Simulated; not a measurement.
# HfCs2Cl6, r2SCAN: a self-consistent calculation at fixed positions

Program: an electronic-structure code (development build), plane waves with its own PAW datasets. The cell is a known structure type with other elements put in, then strained and with its atoms displaced. It was generated, and needn't be a real material.

## Input

Lengths are in Å, energies in eV and positions fractional. Keys for the starting density, mixing and convergence are left out.

```yaml
crystal:
  lattice:
    - [-0.032329, 5.13519, 5.1848]
    - [4.97506, 0.099075, 5.053397]
    - [5.076612, 5.105339, -0.002477]
  atoms:
    - { symbol: Hf, position: [0.996603, 0.001156, 0.004119] }
    - { symbol: Cs, position: [0.250458, 0.250448, 0.247353] }
    - { symbol: Cs, position: [0.756028, 0.749158, 0.747994] }
    - { symbol: Cl, position: [0.757769, 0.247508, 0.237276] }
    - { symbol: Cl, position: [0.236233, 0.76076, 0.24249] }
    - { symbol: Cl, position: [0.241522, 0.75722, 0.757849] }
    - { symbol: Cl, position: [0.75908, 0.236575, 0.755567] }
    - { symbol: Cl, position: [0.243961, 0.230515, 0.760642] }
    - { symbol: Cl, position: [0.761951, 0.762374, 0.23585] }
kpoints:
  mp_grid: { grid: [3, 3, 3], shift: [0.5, 0.5, 0.5] }
magnetization:
  spin_polarized: false
scf:
  occupations: { method: fermi_dirac }
  lower_state_search: "off"
hamiltonian:
  pseudopotentials: { kind: paw }
  xc: r2scan
basis:
  ecutwfc: 500
```

## Result

- Free energy: -33626.9334 eV per cell, -3736.3259 eV per atom (its zero depends on the PAW datasets)
- Energy extrapolated to zero smearing: -33626.9334 eV per cell
- Valence electrons: 86
- k-points at the start of the run: 14
- Spin: not polarised

Electrons near each atom are the smooth valence density's integral over a sphere (radii in Å: Hf 1.40, Cs 1.40, Cl 1.28). The spheres may overlap, only waves up to 11 Å⁻¹ are summed, and the values aren't ionic charges.

| Atom | Electrons |
|---|---|
| Hf 1 | 23.97 |
| Cs 2 | 6.69 |
| Cs 3 | 6.69 |
| Cl 4 | 6.29 |
| Cl 5 | 6.29 |
| Cl 6 | 6.27 |
| Cl 7 | 6.28 |
| Cl 8 | 6.28 |
| Cl 9 | 6.29 |

Long-wave Fourier components of the smooth valence density, as the integral over the cell of the density times exp(-iG·r), in electrons:

| h k l | d, Å | Re | Im |
|---|---|---|---|
| 1 0 0 | 5.936 | 25.1 | 0.46 |
| 0 0 1 | 5.891 | 24.9 | -0.52 |
| 1 1 1 | 5.886 | 24.4 | -0.21 |
| 0 1 0 | 5.735 | 25.0 | -0.13 |
| 1 1 0 | 5.118 | 21.4 | 0.61 |
| 1 0 1 | 5.069 | 21.3 | -0.16 |
| 0 1 1 | 5.040 | 21.3 | -0.39 |
| 2 1 1 | 3.648 | 18.8 | -0.34 |
| 1 0 -1 | 3.640 | 18.7 | 1.08 |
| 1 1 2 | 3.600 | 18.5 | -0.89 |
| 0 1 -1 | 3.556 | 18.5 | -0.12 |
| 1 -1 0 | 3.549 | 18.4 | -0.18 |
| 1 2 1 | 3.544 | 18.5 | -0.28 |
| 2 1 0 | 3.120 | 16.9 | 0.68 |

This state isn't known to be the ground state.
